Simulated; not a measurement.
# Na12Cl11, PBE: a self-consistent calculation at fixed positions

Program: an electronic-structure code (development build), plane waves with its own PAW datasets. The cell is a crystal's, with a point defect. It was generated, and needn't be a real material.

## Input

Lengths are in Å, energies in eV and positions fractional. Keys for the starting density, mixing and convergence are left out.

```yaml
crystal:
  lattice:
    - [0.0, 5.68033633, 5.68033633]
    - [5.68033633, 0.0, 5.68033633]
    - [8.52050449, 8.52050449, 0.0]
  atoms:
    - { symbol: Na, position: [0.0, 0.0, 0.0] }
    - { symbol: Na, position: [0.0, 0.0, 0.333333333] }
    - { symbol: Na, position: [0.0, 0.0, 0.666666667], spin: 0.1667 }
    - { symbol: Na, position: [0.0, 0.5, 0.0], spin: 0.1667 }
    - { symbol: Na, position: [0.0, 0.5, 0.333333333] }
    - { symbol: Na, position: [0.0, 0.5, 0.666666667], spin: 0.1667 }
    - { symbol: Na, position: [0.5, 0.0, 0.0], spin: 0.1667 }
    - { symbol: Na, position: [0.5, 0.0, 0.333333333] }
    - { symbol: Na, position: [0.5, 0.0, 0.666666667], spin: 0.1667 }
    - { symbol: Na, position: [0.5, 0.5, 0.0], spin: 0.1667 }
    - { symbol: Na, position: [0.5, 0.5, 0.333333333] }
    - { symbol: Na, position: [0.5, 0.5, 0.666666667] }
    - { symbol: Cl, position: [0.25, 0.25, 0.166666667] }
    - { symbol: Cl, position: [0.25, 0.25, 0.5] }
    - { symbol: Cl, position: [0.25, 0.25, 0.833333333] }
    - { symbol: Cl, position: [0.25, 0.75, 0.166666667] }
    - { symbol: Cl, position: [0.25, 0.75, 0.5] }
    - { symbol: Cl, position: [0.25, 0.75, 0.833333333] }
    - { symbol: Cl, position: [0.75, 0.25, 0.166666667] }
    - { symbol: Cl, position: [0.75, 0.25, 0.5] }
    - { symbol: Cl, position: [0.75, 0.25, 0.833333333] }
    - { symbol: Cl, position: [0.75, 0.75, 0.166666667] }
    - { symbol: Cl, position: [0.75, 0.75, 0.5] }
kpoints:
  mp_grid: { grid: [3, 3, 2], shift: [0.0, 0.0, 0.5] }
magnetization:
  spin_polarized: true
scf:
  occupations: { method: fermi_dirac, width: 0.0919 }
hamiltonian:
  pseudopotentials: { kind: paw }
  xc: pbe
basis:
  ecutwfc: 420
```

## Result

- Free energy: -29750.7602 eV per cell, -1293.5113 eV per atom (its zero depends on the PAW datasets)
- Energy extrapolated to zero smearing: -29750.7479 eV per cell
- Valence electrons: 185
- k-points at the start of the run: 6
- Spin: collinear
- Total spin moment of the cell: about 0.9 μB

Electrons near each atom are the smooth valence density's integral over a sphere (radii in Å: Na 1.40, Cl 1.28). The spheres may overlap, only waves up to 11 Å⁻¹ are summed, and the values aren't ionic charges. The spin moments are the program's own, from other spheres that don't overlap.

| Atom | Electrons | Spin moment, μB |
|---|---|---|
| Na 1 | 8.24 | 0.00 |
| Na 2 | 8.24 | 0.00 |
| Na 3 | 8.23 | 0.02 |
| Na 4 | 8.23 | 0.02 |
| Na 5 | 8.24 | 0.00 |
| Na 6 | 8.23 | 0.02 |
| Na 7 | 8.23 | 0.02 |
| Na 8 | 8.24 | 0.00 |
| Na 9 | 8.23 | 0.02 |
| Na 10 | 8.23 | 0.02 |
| Na 11 | 8.24 | 0.00 |
| Na 12 | 8.24 | 0.00 |
| Cl 13 | 6.24 | 0.00 |
| Cl 14 | 6.24 | 0.00 |
| Cl 15 | 6.24 | 0.01 |
| Cl 16 | 6.24 | 0.01 |
| Cl 17 | 6.24 | 0.01 |
| Cl 18 | 6.24 | 0.01 |
| Cl 19 | 6.24 | 0.01 |
| Cl 20 | 6.24 | 0.01 |
| Cl 21 | 6.24 | 0.01 |
| Cl 22 | 6.24 | 0.01 |
| Cl 23 | 6.24 | 0.01 |

Long-wave Fourier components of the smooth valence density, as its integral over the cell times exp(-iG·r), in electrons:

| h k l | d, Å | Re | Im |
|---|---|---|---|
| 0 0 1 | 9.839 | -3.30 | -5.71 |
| 1 1 1 | 6.957 | 3.10 | 5.37 |
| 0 1 0 | 6.559 | 0.00 | -6.11 |
| 1 0 0 | 6.559 | 0.00 | -6.11 |
| 0 1 1 | 6.559 | 5.28 | -3.05 |
| 1 0 1 | 6.559 | 5.28 | -3.05 |
| 1 1 0 | 5.680 | 5.82 | 0.00 |
| 1 1 2 | 5.680 | -2.91 | 5.04 |
| 0 0 2 | 4.919 | 2.74 | -4.74 |
| 0 1 -1 | 4.772 | -4.66 | -2.69 |
| 1 0 -1 | 4.772 | -4.66 | -2.69 |
| 0 1 2 | 4.772 | 4.66 | 2.69 |
| 1 0 2 | 4.772 | 4.66 | 2.69 |
| 1 -1 0 | 4.017 | -4.80 | 0.00 |

This state isn't known to be the ground state.
